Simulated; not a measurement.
# TiO3La, PBE +U: a self-consistent calculation at fixed positions

Program: an electronic-structure code (development build), plane waves with its own PAW datasets. The cell is a known structure type with other elements put in, at an estimated volume. It was generated, and needn't be a real material.

## Input

Lengths are in Å, energies in eV and positions fractional. Keys for the starting density, mixing and convergence are left out.

```yaml
crystal:
  lattice:
    - [4.13795941, 0.0, 0.0]
    - [0.0, 4.13795941, 0.0]
    - [0.0, 0.0, 4.13795941]
  atoms:
    - { symbol: Ti, position: [0.0, 0.0, 0.0], spin: 1.0 }
    - { symbol: O, position: [0.5, 0.0, 0.0] }
    - { symbol: O, position: [0.0, 0.5, 0.0] }
    - { symbol: O, position: [0.0, 0.0, 0.5] }
    - { symbol: La, position: [0.5, 0.5, 0.5] }
kpoints:
  mp_grid: { grid: [4, 4, 4], shift: [0.5, 0.5, 0.5] }
magnetization:
  spin_polarized: true
scf:
  occupations: { method: fermi_dirac }
hamiltonian:
  pseudopotentials: { kind: paw }
  xc: pbe
  hubbard:
    projectors: all-electron-ortho-atomic
    sites: [{ species: Ti, l: d, u_eff: 1.64 }]
basis:
  ecutwfc: 420
```

## Result

- Free energy: -10458.5221 eV per cell, -2091.7044 eV per atom (its zero depends on the PAW datasets)
- Energy extrapolated to zero smearing: -10458.4760 eV per cell
- Valence electrons: 41
- k-points at the start of the run: 4
- Spin: collinear
- Total spin moment of the cell: about 0.8 μB

Electrons near each atom are the smooth valence density's integral over a sphere (radii in Å: Ti 1.40, O 0.95, La 1.40). The spheres may overlap, only waves up to 11 Å⁻¹ are summed, and the values aren't ionic charges. The spin moments are the program's own, from other spheres that don't overlap.

| Atom | Electrons | Spin moment, μB |
|---|---|---|
| Ti 1 | 11.34 | 0.53 |
| O 2 | 5.65 | -0.03 |
| O 3 | 5.65 | -0.03 |
| O 4 | 5.65 | -0.03 |
| La 5 | 8.02 | 0.10 |

Eigenvalues of the Hubbard occupation matrices (spin up; spin down):

- Ti 1 3d: 0.24 0.24 0.37 0.37 0.37; 0.12 0.12 0.12 0.23 0.23

Long-wave Fourier components of the smooth valence density, as the integral over the cell of the density times exp(-iG·r), in electrons:

| h k l | d, Å | Re | Im |
|---|---|---|---|
| 0 0 1 | 4.138 | 8.02 | 0.00 |
| 0 1 0 | 4.138 | 8.02 | 0.00 |
| 1 0 0 | 4.138 | 8.02 | 0.00 |
| 0 1 1 | 2.926 | 6.45 | 0.00 |
| 0 1 -1 | 2.926 | 6.45 | 0.00 |
| 1 0 1 | 2.926 | 6.45 | 0.00 |
| 1 0 -1 | 2.926 | 6.45 | 0.00 |
| 1 1 0 | 2.926 | 6.45 | 0.00 |
| 1 -1 0 | 2.926 | 6.45 | 0.00 |
| 1 1 1 | 2.389 | -7.89 | 0.00 |
| 1 1 -1 | 2.389 | -7.89 | 0.00 |
| 1 -1 1 | 2.389 | -7.89 | 0.00 |
| 1 -1 -1 | 2.389 | -7.89 | 0.00 |
| 0 0 2 | 2.069 | 16.1 | 0.00 |

This state isn't known to be the ground state.
